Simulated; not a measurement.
# CdSc, PBE0: a self-consistent calculation at fixed positions

Program: an electronic-structure code (development build), plane waves with its own PAW datasets. The cell is a known structure type with other elements put in, at an estimated volume. It was generated, and needn't be a real material.

## Input

Lengths are in Å, energies in eV and positions fractional. Keys for the starting density, mixing and convergence are left out.

```yaml
crystal:
  lattice:
    - [0.0, 2.633836, 2.633836]
    - [2.633836, 0.0, 2.633836]
    - [2.633836, 2.633836, 0.0]
  atoms:
    - { symbol: Cd, position: [0.0, 0.0, 0.0] }
    - { symbol: Sc, position: [0.5, 0.5, 0.5] }
kpoints:
  mp_grid: { grid: [4, 4, 4], shift: [0, 0, 0] }
magnetization:
  spin_polarized: false
scf:
  occupations: { method: fermi_dirac }
hamiltonian:
  pseudopotentials: { kind: paw }
  xc: pbe0
basis:
  ecutwfc: 420
```

## Result

The hybrid ran on the mesh above. Its free energy and density were then corrected to a 6×6×6 mesh, by adding the change that a PBE run showed between the two meshes.

- Free energy: -10392.1210 eV per cell, -5196.0605 eV per atom (its zero depends on the PAW datasets)
- Valence electrons: 31
- k-points at the start of the run: 8
- Spin: not polarised

Electrons near each atom are the smooth valence density's integral over a sphere (radii in Å: Cd 1.40, Sc 1.40). The spheres may overlap, only waves up to 11 Å⁻¹ are summed, and the values aren't ionic charges.

| Atom | Electrons |
|---|---|
| Cd 1 | 19.23 |
| Sc 2 | 9.75 |

Long-wave Fourier components of the smooth valence density, as its integral over the cell times exp(-iG·r), in electrons:

| h k l | d, Å | Re | Im |
|---|---|---|---|
| 0 0 1 | 3.041 | 7.23 | 0.00 |
| 0 1 0 | 3.041 | 7.23 | 0.00 |
| 1 0 0 | 3.041 | 7.23 | 0.00 |
| 1 1 1 | 3.041 | 7.23 | 0.00 |
| 0 1 1 | 2.634 | 17.7 | 0.00 |
| 1 0 1 | 2.634 | 17.7 | 0.00 |
| 1 1 0 | 2.634 | 17.7 | 0.00 |
| 0 1 -1 | 1.862 | 12.1 | 0.00 |
| 1 0 -1 | 1.862 | 12.1 | 0.00 |
| 1 1 2 | 1.862 | 12.1 | 0.00 |
| 1 2 1 | 1.862 | 12.1 | 0.00 |
| 1 -1 0 | 1.862 | 12.1 | 0.00 |
| 2 1 1 | 1.862 | 12.1 | 0.00 |
| 0 1 2 | 1.588 | 3.73 | 0.00 |

This state isn't known to be the ground state.
